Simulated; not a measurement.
# Hg8Ge4Se16S, a composed functional: a self-consistent calculation at fixed positions

Program: an electronic-structure code (development build), plane waves with its own PAW datasets. The cell is a crystal's, with a point defect. It was generated, and needn't be a real material.

## Input

Lengths are in Å, energies in eV and positions fractional. Keys for the starting density, mixing and convergence are left out.

```yaml
crystal:
  lattice:
    - [-2.985818, 8.665872, 5.541746]
    - [8.674711, -3.11938, 5.748313]
    - [2.652731, 2.786292, -5.554907]
  atoms:
    - { symbol: Hg, position: [0.348815, 0.117086, 0.010547] }
    - { symbol: Hg, position: [0.365698, 0.629373, 0.505277] }
    - { symbol: Hg, position: [0.861873, 0.134937, 0.517539] }
    - { symbol: Hg, position: [0.880256, 0.628135, 0.010604] }
    - { symbol: Hg, position: [0.259855, 0.255493, 0.513404] }
    - { symbol: Hg, position: [0.250339, 0.747857, 0.018095] }
    - { symbol: Hg, position: [0.753064, 0.251464, 0.986212] }
    - { symbol: Hg, position: [0.754498, 0.743217, 0.526325] }
    - { symbol: Ge, position: [0.121338, 0.385611, 0.005527] }
    - { symbol: Ge, position: [0.128557, 0.859821, 0.500936] }
    - { symbol: Ge, position: [0.627984, 0.376082, 0.49704] }
    - { symbol: Ge, position: [0.625445, 0.89162, 0.005056] }
    - { symbol: Se, position: [0.055281, 0.334725, 0.635253] }
    - { symbol: Se, position: [0.056865, 0.847671, 0.137068] }
    - { symbol: Se, position: [0.556657, 0.3389, 0.118879] }
    - { symbol: Se, position: [0.552163, 0.851045, 0.63845] }
    - { symbol: Se, position: [0.165525, 0.172135, 0.093265] }
    - { symbol: Se, position: [0.143898, 0.682519, 0.591373] }
    - { symbol: Se, position: [0.66465, 0.189702, 0.6527] }
    - { symbol: Se, position: [0.6605, 0.673997, 0.129838] }
    - { symbol: Se, position: [0.332264, 0.044643, 0.620251] }
    - { symbol: Se, position: [0.328791, 0.529611, 0.100581] }
    - { symbol: Se, position: [0.817735, 0.025752, 0.087164] }
    - { symbol: Se, position: [0.831211, 0.531548, 0.591195] }
    - { symbol: Se, position: [0.455291, 0.460487, 0.664579] }
    - { symbol: Se, position: [0.47542, 0.943964, 0.16253] }
    - { symbol: Se, position: [0.955722, 0.43762, 0.154858] }
    - { symbol: Se, position: [0.957793, 0.945816, 0.652514] }
    - { symbol: S, position: [0.111394, 0.122934, 0.653566] }
kpoints:
  mp_grid: { grid: [2, 2, 3], shift: [0.5, 0.0, 0.5] }
magnetization:
  spin_polarized: false
scf:
  occupations: { method: fermi_dirac }
  lower_state_search: "off"
hamiltonian:
  pseudopotentials: { kind: paw }
  xc: { exchange: { b88: 0.54, pbe: 0.46 }, correlation: pbesol }
basis:
  ecutwfc: 420
```

## Result

- Free energy: -216651.0288 eV per cell, -7470.7251 eV per atom (its zero depends on the PAW datasets)
- Energy extrapolated to zero smearing: -216650.8972 eV per cell
- Valence electrons: 478
- k-points at the start of the run: 6
- Spin: not polarised

Electrons near each atom are the smooth valence density's integral over a sphere (radii in Å: Hg 1.40, Ge 1.40, Se 1.40, S 1.32). The spheres may overlap, only waves up to 11 Å⁻¹ are summed, and the values aren't ionic charges.

| Atom | Electrons |
|---|---|
| Hg 1 | 18.80 |
| Hg 2 | 18.66 |
| Hg 3 | 18.67 |
| Hg 4 | 18.61 |
| Hg 5 | 18.72 |
| Hg 6 | 18.53 |
| Hg 7 | 18.93 |
| Hg 8 | 18.65 |
| Ge 9 | 13.12 |
| Ge 10 | 13.20 |
| Ge 11 | 12.91 |
| Ge 12 | 13.36 |
| Se 13 | 15.10 |
| Se 14 | 15.00 |
| Se 15 | 14.97 |
| Se 16 | 15.00 |
| Se 17 | 15.17 |
| Se 18 | 15.14 |
| Se 19 | 15.44 |
| Se 20 | 14.91 |
| Se 21 | 15.01 |
| Se 22 | 15.00 |
| Se 23 | 15.11 |
| Se 24 | 15.00 |
| Se 25 | 14.99 |
| Se 26 | 15.15 |
| Se 27 | 15.12 |
| Se 28 | 15.15 |
| S 29 | 5.51 |

Long-wave Fourier components of the smooth valence density, as the integral over the cell of the density times exp(-iG·r), in electrons:

| h k l | d, Å | Re | Im |
|---|---|---|---|
| 0 1 0 | 10.235 | 2.94 | -4.38 |
| 1 0 0 | 10.182 | 6.29 | -2.74 |
| 1 -1 0 | 8.287 | -0.43 | -1.45 |
| 1 1 0 | 6.479 | -0.32 | -2.54 |
| 0 0 1 | 6.341 | 1.40 | 11.0 |
| 0 1 -1 | 6.253 | -8.18 | -11.8 |
| 1 0 -1 | 6.134 | -0.67 | -1.74 |
| 1 1 -1 | 5.598 | -32.9 | -1.64 |
| 0 2 0 | 5.118 | -29.4 | -4.40 |
| 1 -1 1 | 5.094 | -36.4 | -3.03 |
| 1 -2 0 | 5.092 | -0.53 | 4.00 |
| 2 0 0 | 5.091 | -37.9 | 3.19 |
| 2 -1 0 | 5.072 | -2.88 | -16.2 |
| 1 -1 -1 | 4.979 | -28.7 | -1.36 |

This state isn't known to be the ground state.
